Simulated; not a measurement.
# Cl10Pa2, a composed functional: a self-consistent calculation at fixed positions

Program: an electronic-structure code (development build), plane waves with its own PAW datasets. The cell is disordered. It was generated, and needn't be a real material.

## Input

Lengths are in Å, energies in eV and positions fractional. Keys for the starting density, mixing and convergence are left out.

```yaml
crystal:
  lattice:
    - [7.710215, 0.172098, -0.136499]
    - [-1.256122, 7.688916, -1.031735]
    - [-1.418919, 0.234013, 6.502534]
  atoms:
    - { symbol: Cl, position: [0.452808, 0.047252, 0.88561] }
    - { symbol: Cl, position: [0.014263, 0.708131, 0.745503] }
    - { symbol: Cl, position: [0.340064, 0.98275, 0.314731] }
    - { symbol: Cl, position: [0.326607, 0.710845, 0.579573] }
    - { symbol: Cl, position: [0.698106, 0.872262, 0.678847] }
    - { symbol: Cl, position: [0.151365, 0.462525, 0.190746] }
    - { symbol: Cl, position: [0.520017, 0.483148, 0.402083] }
    - { symbol: Cl, position: [0.096229, 0.053936, 0.949873] }
    - { symbol: Cl, position: [0.363127, 0.709563, 0.016426] }
    - { symbol: Cl, position: [0.539341, 0.410096, 0.837555] }
    - { symbol: Pa, position: [0.841008, 0.760363, 0.204708] }
    - { symbol: Pa, position: [0.898917, 0.267076, 0.521878] }
kpoints:
  mp_grid: { grid: [3, 3, 3], shift: [0.5, 0.0, 0.0] }
magnetization:
  spin_polarized: false
scf:
  occupations: { method: fermi_dirac, width: 0.0347 }
  lower_state_search: "off"
hamiltonian:
  pseudopotentials: { kind: paw }
  xc: { exchange: { pbe: 0.85, rpw86: 0.15 }, correlation: lda }
basis:
  ecutwfc: 420
```

## Result

- Free energy: -38538.8742 eV per cell, -3211.5729 eV per atom (its zero depends on the PAW datasets)
- Energy extrapolated to zero smearing: -38538.7840 eV per cell
- Valence electrons: 96
- k-points at the start of the run: 14
- Spin: not polarised

Electrons near each atom are the smooth valence density's integral over a sphere (radii in Å: Cl 1.28, Pa 1.40). The spheres may overlap, only waves up to 11 Å⁻¹ are summed, and the values aren't ionic charges.

| Atom | Electrons |
|---|---|
| Cl 1 | 5.98 |
| Cl 2 | 6.10 |
| Cl 3 | 6.02 |
| Cl 4 | 6.00 |
| Cl 5 | 6.08 |
| Cl 6 | 6.08 |
| Cl 7 | 6.06 |
| Cl 8 | 6.09 |
| Cl 9 | 6.01 |
| Cl 10 | 6.03 |
| Pa 11 | 9.42 |
| Pa 12 | 9.46 |

Long-wave Fourier components of the smooth valence density, as its integral over the cell times exp(-iG·r), in electrons:

| h k l | d, Å | Re | Im |
|---|---|---|---|
| 0 1 0 | 7.752 | -0.30 | 14.1 |
| 1 0 0 | 7.418 | -1.92 | -3.70 |
| 0 0 1 | 6.453 | -0.56 | 2.17 |
| 1 -1 0 | 5.825 | -0.37 | 1.02 |
| 1 0 -1 | 5.577 | 1.67 | -5.06 |
| 0 1 -1 | 5.207 | 4.78 | -0.75 |
| 1 1 0 | 4.990 | 3.71 | -2.27 |
| 0 1 1 | 4.745 | 6.90 | 9.11 |
| 1 -1 -1 | 4.602 | 5.62 | -3.62 |
| 1 1 -1 | 4.456 | -3.54 | -2.30 |
| 1 0 1 | 4.376 | -4.89 | -11.9 |
| 1 -1 1 | 4.091 | 6.73 | -11.8 |
| 0 2 0 | 3.876 | -2.27 | 2.83 |
| 2 0 0 | 3.709 | 7.33 | 11.3 |

This state isn't known to be the ground state.
